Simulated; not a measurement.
# O8Bi3Li4, r2SCAN: a self-consistent calculation at fixed positions

Program: an electronic-structure code (development build), plane waves with its own PAW datasets. The cell is a crystal's, with a point defect. It was generated, and needn't be a real material.

## Input

Lengths are in Å, energies in eV and positions fractional. Keys for the starting density, mixing and convergence are left out.

```yaml
crystal:
  lattice:
    - [0.047418, -0.00946, 5.197151]
    - [0.158756, -5.285856, 0.009861]
    - [8.734577, 2.372642, -2.517882]
  atoms:
    - { symbol: O, position: [0.075773, 0.304675, 0.178745] }
    - { symbol: O, position: [0.934387, 0.685229, 0.82823] }
    - { symbol: O, position: [0.626843, 0.8951, 0.174136] }
    - { symbol: O, position: [0.420547, 0.129913, 0.823499] }
    - { symbol: O, position: [0.199919, 0.960261, 0.412087] }
    - { symbol: O, position: [0.836213, 0.041207, 0.588673] }
    - { symbol: O, position: [0.720214, 0.490899, 0.420816] }
    - { symbol: O, position: [0.289735, 0.54186, 0.572611] }
    - { symbol: Bi, position: [0.081633, 0.842398, 0.186516] }
    - { symbol: Bi, position: [0.925434, 0.168826, 0.824609] }
    - { symbol: Bi, position: [0.568104, 0.353415, 0.170726] }
    - { symbol: Li, position: [0.52447, 0.256012, 0.502498] }
    - { symbol: Li, position: [0.990461, 0.773571, 0.497349] }
    - { symbol: Li, position: [0.461509, 0.774001, 0.486289] }
    - { symbol: Li, position: [0.995176, 0.192362, 0.502326] }
kpoints:
  mp_grid: { grid: [4, 4, 2], shift: [0.0, 0.5, 0.0] }
magnetization:
  spin_polarized: false
scf:
  occupations: { method: gaussian, width: 0.0242 }
  lower_state_search: "off"
hamiltonian:
  pseudopotentials: { kind: paw }
  xc: r2scan
total_charge: -1
basis:
  ecutwfc: 500
```

## Result

- Free energy: -42590.9218 eV per cell, -2839.3948 eV per atom (its zero depends on the PAW datasets)
- Energy extrapolated to zero smearing: -42590.9167 eV per cell
- Valence electrons: 106
- k-points at the start of the run: 16
- Spin: not polarised

Electrons near each atom are the smooth valence density's integral over a sphere (radii in Å: O 0.95, Bi 1.40, Li 1.40). The spheres may overlap, only waves up to 11 Å⁻¹ are summed, and the values aren't ionic charges.

| Atom | Electrons |
|---|---|
| O 1 | 5.52 |
| O 2 | 5.37 |
| O 3 | 5.53 |
| O 4 | 5.39 |
| O 5 | 5.80 |
| O 6 | 5.78 |
| O 7 | 5.61 |
| O 8 | 5.45 |
| Bi 9 | 12.76 |
| Bi 10 | 12.55 |
| Bi 11 | 12.54 |
| Li 12 | 3.22 |
| Li 13 | 4.13 |
| Li 14 | 3.78 |
| Li 15 | 4.50 |

Long-wave Fourier components of the smooth valence density, as its integral over the cell times exp(-iG·r), in electrons:

| h k l | d, Å | Re | Im |
|---|---|---|---|
| 0 0 1 | 8.824 | -2.94 | -12.6 |
| 0 1 0 | 5.144 | 10.3 | -8.97 |
| 1 0 0 | 5.010 | 13.2 | 4.73 |
| 0 1 -1 | 4.974 | -5.30 | -10.9 |
| 1 0 -1 | 4.960 | 6.28 | -5.19 |
| 0 0 2 | 4.412 | -11.9 | -7.12 |
| 0 1 1 | 4.054 | 9.32 | -1.42 |
| 1 0 1 | 3.931 | -1.85 | 10.5 |
| 1 0 -2 | 3.859 | -4.18 | -9.13 |
| 0 1 -2 | 3.815 | -7.95 | 1.37 |
| 1 1 -1 | 3.708 | -4.44 | 10.3 |
| 1 -1 0 | 3.698 | 4.35 | -9.29 |
| 1 1 0 | 3.489 | 18.0 | 4.42 |
| 1 -1 -1 | 3.447 | 14.6 | -0.57 |

This state isn't known to be the ground state.
